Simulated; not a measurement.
# Nd4S8Cu4, r2SCAN: a self-consistent calculation at fixed positions

Program: an electronic-structure code (development build), plane waves with its own PAW datasets. The cell matches entry 7222565 of the Crystallography Open Database, at 0.974 times its volume per atom.

## Input

Lengths are in Å, energies in eV and positions fractional. Keys for the starting density, mixing and convergence are left out.

```yaml
crystal:
  lattice:
    - [6.471862, 0.0, 0.0]
    - [0.0, 7.122606, 0.0]
    - [-1.006191, 0.0, 6.702155]
  atoms:
    - { symbol: Nd, position: [0.8074, 0.05211, 0.19748] }
    - { symbol: Nd, position: [0.1926, 0.55211, 0.30252] }
    - { symbol: Nd, position: [0.1926, 0.94789, 0.80252] }
    - { symbol: Nd, position: [0.8074, 0.44789, 0.69748] }
    - { symbol: S, position: [0.4115, 0.61591, 0.71912] }
    - { symbol: S, position: [0.5885, 0.11591, 0.78088] }
    - { symbol: S, position: [0.5885, 0.38409, 0.28088] }
    - { symbol: S, position: [0.4115, 0.88409, 0.21912] }
    - { symbol: Cu, position: [0.41284, 0.15604, 0.43767] }
    - { symbol: Cu, position: [0.58716, 0.65604, 0.06233] }
    - { symbol: Cu, position: [0.58716, 0.84396, 0.56233] }
    - { symbol: Cu, position: [0.41284, 0.34396, 0.93767] }
    - { symbol: S, position: [0.08125, 0.228, 0.50074] }
    - { symbol: S, position: [0.91875, 0.728, 0.99926] }
    - { symbol: S, position: [0.91875, 0.772, 0.49926] }
    - { symbol: S, position: [0.08125, 0.272, 0.00074] }
kpoints:
  mp_grid: { grid: [3, 3, 3], shift: [0.5, 0.0, 0.5] }
magnetization:
  spin_polarized: false
scf:
  occupations: { method: fermi_dirac }
  lower_state_search: standard
hamiltonian:
  pseudopotentials: { kind: paw }
  xc: r2scan
basis:
  ecutwfc: 500
```

## Result

- Free energy: -63166.6594 eV per cell, -3947.9162 eV per atom (its zero depends on the PAW datasets)
- Valence electrons: 180
- Spin: not polarised

Electrons near each atom are the smooth valence density's integral over a sphere (radii in Å: Nd 1.40, S 1.32, Cu 1.40). The spheres may overlap, only waves up to 11 Å⁻¹ are summed, and the values aren't ionic charges.

| Atom | Electrons |
|---|---|
| Nd 1 | 11.49 |
| Nd 2 | 11.49 |
| Nd 3 | 11.49 |
| Nd 4 | 11.49 |
| S 5 | 5.49 |
| S 6 | 5.49 |
| S 7 | 5.49 |
| S 8 | 5.49 |
| Cu 9 | 18.70 |
| Cu 10 | 18.70 |
| Cu 11 | 18.70 |
| Cu 12 | 18.70 |
| S 13 | 5.49 |
| S 14 | 5.49 |
| S 15 | 5.49 |
| S 16 | 5.49 |

Long-wave Fourier components of the smooth valence density, as its integral over the cell times exp(-iG·r), in electrons:

| h k l | d, Å | Re | Im |
|---|---|---|---|
| 1 0 0 | 6.400 | -43.9 | 0.00 |
| 0 1 1 | 4.881 | -22.5 | 0.00 |
| 0 1 -1 | 4.881 | -22.5 | 0.00 |
| 1 1 0 | 4.761 | -19.8 | 0.00 |
| 1 -1 0 | 4.761 | 19.8 | 0.00 |
| 1 1 -1 | 4.101 | 12.0 | 0.00 |
| 1 -1 -1 | 4.101 | 12.0 | 0.00 |
| 1 1 1 | 3.693 | 42.6 | 0.00 |
| 1 -1 1 | 3.693 | 42.6 | 0.00 |
| 0 2 0 | 3.561 | -10.5 | 0.00 |
| 0 0 2 | 3.351 | 20.8 | 0.00 |
| 2 0 0 | 3.200 | 17.8 | 0.00 |
| 1 0 -2 | 3.168 | -59.9 | 0.00 |
| 0 2 1 | 3.145 | -25.7 | 0.00 |

This state isn't known to be the ground state.
